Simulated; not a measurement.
# Zr2Te2Ge2, r2SCAN: a self-consistent calculation at fixed positions

Program: an electronic-structure code (development build), plane waves with its own PAW datasets. The cell is a slab in vacuum. It was generated, and needn't be a real material.

## Input

Lengths are in Å, energies in eV and positions fractional. Keys for the starting density, mixing and convergence are left out.

```yaml
crystal:
  lattice:
    - [9.62372, 0.0, 0.0]
    - [-0.047677, -3.937242, 0.0]
    - [0.0, 0.0, 15.5208]
  atoms:
    - { symbol: Zr, position: [0.332512, 0.496961, 0.113282] }
    - { symbol: Zr, position: [0.8468, 0.981532, 0.120434] }
    - { symbol: Te, position: [0.652543, 0.480207, 0.029518] }
    - { symbol: Te, position: [0.532935, 0.025846, 0.204845] }
    - { symbol: Ge, position: [0.134076, 0.991829, 0.173661] }
    - { symbol: Ge, position: [0.038781, 0.508829, 0.067532] }
kpoints:
  mp_grid: { grid: [2, 5, 1], shift: [0.5, 0.5, 0.0] }
magnetization:
  spin_polarized: false
scf:
  occupations: { method: fermi_dirac }
  lower_state_search: "off"
hamiltonian:
  pseudopotentials: { kind: paw }
  xc: r2scan
basis:
  ecutwfc: 500
```

## Result

- Free energy: -30984.7956 eV per cell, -5164.1326 eV per atom (its zero depends on the PAW datasets)
- Energy extrapolated to zero smearing: -30984.7377 eV per cell
- Valence electrons: 84
- k-points at the start of the run: 5
- Spin: not polarised

Electrons near each atom are the smooth valence density's integral over a sphere (radii in Å: Zr 1.40, Te 1.40, Ge 1.40). The spheres may overlap, only waves up to 11 Å⁻¹ are summed, and the values aren't ionic charges.

| Atom | Electrons |
|---|---|
| Zr 1 | 9.72 |
| Zr 2 | 9.76 |
| Te 3 | 14.07 |
| Te 4 | 14.05 |
| Ge 5 | 12.84 |
| Ge 6 | 12.89 |

Long-wave Fourier components of the smooth valence density, as its integral over the cell times exp(-iG·r), in electrons:

| h k l | d, Å | Re | Im |
|---|---|---|---|
| 0 0 1 | 15.521 | 55.8 | -51.2 |
| 1 0 0 | 9.623 | -0.66 | 1.69 |
| 1 0 1 | 8.179 | -1.20 | 6.39 |
| 1 0 -1 | 8.179 | 8.91 | 3.03 |
| 0 0 2 | 7.760 | 4.56 | -54.5 |
| 1 0 2 | 6.041 | 2.22 | 4.23 |
| 1 0 -2 | 6.041 | 11.8 | 17.6 |
| 0 0 3 | 5.174 | -17.9 | -23.0 |
| 2 0 0 | 4.811 | 9.25 | -19.2 |
| 2 0 1 | 4.596 | -7.00 | -20.9 |
| 2 0 -1 | 4.596 | 12.0 | -3.69 |
| 1 0 3 | 4.557 | -0.76 | -0.16 |
| 1 0 -3 | 4.557 | -3.43 | 28.4 |
| 2 0 2 | 4.089 | -12.1 | -6.26 |

This state isn't known to be the ground state.
